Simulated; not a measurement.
# Fe2O4, r2SCAN +U: a self-consistent calculation at fixed positions

Program: an electronic-structure code (development build), plane waves with its own PAW datasets. The cell is a known structure type with other elements put in, at an estimated volume. It was generated, and needn't be a real material.

## Input

Lengths are in Å, energies in eV and positions fractional. Keys for the starting density, mixing and convergence are left out.

```yaml
crystal:
  lattice:
    - [4.45265431, 0.0, 0.0]
    - [0.0, 4.45265431, 0.0]
    - [0.0, 0.0, 2.92695978]
  atoms:
    - { symbol: Fe, position: [0.0, 0.0, 0.0], spin: 4.0 }
    - { symbol: Fe, position: [0.5, 0.5, 0.5], spin: 4.0 }
    - { symbol: O, position: [0.304, 0.304, 0.0] }
    - { symbol: O, position: [0.696, 0.696, 0.0] }
    - { symbol: O, position: [0.804, 0.196, 0.5] }
    - { symbol: O, position: [0.196, 0.804, 0.5] }
kpoints:
  mp_grid: { grid: [4, 4, 6], shift: [0.5, 0.5, 0.5] }
magnetization:
  spin_polarized: true
scf:
  occupations: { method: fermi_dirac, width: 0.0875 }
hamiltonian:
  pseudopotentials: { kind: paw }
  xc: r2scan
  hubbard:
    projectors: all-electron-ortho-atomic
    sites: [{ species: Fe, l: d, u_eff: 1.9 }]
basis:
  ecutwfc: 500
```

## Result

- Free energy: -11241.5904 eV per cell, -1873.5984 eV per atom (its zero depends on the PAW datasets)
- Energy extrapolated to zero smearing: -11241.5800 eV per cell
- Valence electrons: 56
- k-points at the start of the run: 9
- Spin: collinear
- Total spin moment of the cell: about 8.0 μB

Electrons near each atom are the smooth valence density's integral over a sphere (radii in Å: Fe 1.40, O 0.95). The spheres may overlap, only waves up to 11 Å⁻¹ are summed, and the values aren't ionic charges. The spin moments are the program's own, from other spheres that don't overlap.

| Atom | Electrons | Spin moment, μB |
|---|---|---|
| Fe 1 | 16.52 | 3.46 |
| Fe 2 | 16.52 | 3.46 |
| O 3 | 5.73 | 0.10 |
| O 4 | 5.73 | 0.10 |
| O 5 | 5.73 | 0.10 |
| O 6 | 5.73 | 0.10 |

Long-wave Fourier components of the smooth valence density, as its integral over the cell times exp(-iG·r), in electrons:

| h k l | d, Å | Re | Im |
|---|---|---|---|
| 1 1 0 | 3.148 | 24.7 | 0.00 |
| 1 -1 0 | 3.148 | 24.7 | 0.00 |
| 0 1 1 | 2.446 | 14.5 | 0.00 |
| 0 1 -1 | 2.446 | 14.5 | 0.00 |
| 1 0 1 | 2.446 | 14.5 | 0.00 |
| 1 0 -1 | 2.446 | 14.5 | 0.00 |
| 0 2 0 | 2.226 | 7.57 | 0.00 |
| 2 0 0 | 2.226 | 7.57 | 0.00 |
| 1 1 1 | 2.144 | -11.8 | 0.00 |
| 1 1 -1 | 2.144 | -11.8 | 0.00 |
| 1 -1 1 | 2.144 | 11.8 | 0.00 |
| 1 -1 -1 | 2.144 | 11.8 | 0.00 |
| 1 2 0 | 1.991 | 7.14 | 0.00 |
| 1 -2 0 | 1.991 | -7.14 | 0.00 |

This state isn't known to be the ground state.
